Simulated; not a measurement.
# RhTe, a composed functional: a self-consistent calculation at fixed positions

Program: an electronic-structure code (development build), plane waves with its own PAW datasets. The cell is a known structure type with other elements put in, at an estimated volume. It was generated, and needn't be a real material.

## Input

Lengths are in Å, energies in eV and positions fractional. Keys for the starting density, mixing and convergence are left out.

```yaml
crystal:
  lattice:
    - [0.0, 2.93375895, 2.93375895]
    - [2.93375895, 0.0, 2.93375895]
    - [2.93375895, 2.93375895, 0.0]
  atoms:
    - { symbol: Rh, position: [0.0, 0.0, 0.0] }
    - { symbol: Te, position: [0.5, 0.5, 0.5] }
kpoints:
  mp_grid: { grid: [5, 5, 5], shift: [0.0, 0.0, 0.0] }
magnetization:
  spin_polarized: false
scf:
  occupations: { method: tetrahedron }
  lower_state_search: "off"
hamiltonian:
  pseudopotentials: { kind: paw }
  xc: { exchange: r2scan, correlation: pbe }
basis:
  ecutwfc: 500
```

## Result

- Free energy: -13408.7445 eV per cell, -6704.3723 eV per atom (its zero depends on the PAW datasets)
- Valence electrons: 33
- k-points at the start of the run: 10
- Spin: not polarised

Electrons near each atom are the smooth valence density's integral over a sphere (radii in Å: Rh 1.40, Te 1.40). The spheres may overlap, only waves up to 11 Å⁻¹ are summed, and the values aren't ionic charges.

| Atom | Electrons |
|---|---|
| Rh 1 | 15.92 |
| Te 2 | 13.99 |

Long-wave Fourier components of the smooth valence density, as its integral over the cell times exp(-iG·r), in electrons:

| h k l | d, Å | Re | Im |
|---|---|---|---|
| 0 0 1 | 3.388 | 1.46 | 0.00 |
| 0 1 0 | 3.388 | 1.46 | 0.00 |
| 1 0 0 | 3.388 | 1.46 | 0.00 |
| 1 1 1 | 3.388 | 1.46 | 0.00 |
| 0 1 1 | 2.934 | 19.6 | 0.00 |
| 1 0 1 | 2.934 | 19.6 | 0.00 |
| 1 1 0 | 2.934 | 19.6 | 0.00 |
| 0 1 -1 | 2.075 | 13.4 | 0.00 |
| 1 0 -1 | 2.075 | 13.4 | 0.00 |
| 1 1 2 | 2.075 | 13.4 | 0.00 |
| 1 2 1 | 2.075 | 13.4 | 0.00 |
| 1 -1 0 | 2.075 | 13.4 | 0.00 |
| 2 1 1 | 2.075 | 13.4 | 0.00 |
| 0 1 2 | 1.769 | 0.42 | 0.00 |

This state isn't known to be the ground state.
